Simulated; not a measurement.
# H, PBE: a self-consistent calculation at fixed positions

Program: an electronic-structure code (development build), plane waves with its own PAW datasets. The system is an isolated atom, molecule or cluster in a periodic box.

## Input

Lengths are in Å, energies in eV and positions fractional. Keys for the starting density, mixing and convergence are left out.

```yaml
crystal:
  lattice:
    - [9.432928, 0.0, 0.0]
    - [0.0, 9.493227, 0.0]
    - [0.0, 0.0, 9.660589]
  atoms:
    - { symbol: H, position: [0.722503, 0.845111, 0.306131] }
kpoints:
  mp_grid: { grid: [1, 1, 1], shift: [0.0, 0.0, 0.0] }
magnetization:
  spin_polarized: false
scf:
  occupations: { method: fermi_dirac }
  lower_state_search: "off"
hamiltonian:
  pseudopotentials: { kind: paw }
  xc: pbe
basis:
  ecutwfc: 420
```

## Result

- Free energy: -12.6254 eV per cell, -12.6254 eV per atom (its zero depends on the PAW datasets)
- Energy extrapolated to zero smearing: -12.5561 eV per cell
- Valence electrons: 1
- k-points at the start of the run: 1
- Spin: not polarised

Electrons near each atom are the smooth valence density's integral over a sphere (radii in Å: H 0.66). The spheres may overlap, only waves up to 11 Å⁻¹ are summed, and the values aren't ionic charges.

| Atom | Electrons |
|---|---|
| H 1 | 0.42 |

Long-wave Fourier components of the smooth valence density, as its integral over the cell times exp(-iG·r), in electrons:

| h k l | d, Å | Re | Im |
|---|---|---|---|
| 0 0 1 | 9.661 | -0.32 | -0.87 |
| 0 1 0 | 9.493 | 0.52 | 0.77 |
| 1 0 0 | 9.433 | -0.16 | 0.92 |
| 0 1 1 | 6.771 | 0.51 | -0.71 |
| 0 1 -1 | 6.771 | -0.84 | 0.21 |
| 1 0 1 | 6.749 | 0.85 | -0.15 |
| 1 0 -1 | 6.749 | -0.75 | -0.43 |
| 1 1 0 | 6.691 | -0.79 | 0.36 |
| 1 -1 0 | 6.691 | 0.62 | 0.60 |
| 1 1 1 | 5.501 | 0.57 | 0.58 |
| 1 1 -1 | 5.501 | -0.06 | -0.81 |
| 1 -1 1 | 5.501 | 0.33 | -0.74 |
| 1 -1 -1 | 5.501 | -0.73 | 0.35 |
| 0 0 2 | 4.830 | -0.58 | 0.50 |

This state isn't known to be the ground state.
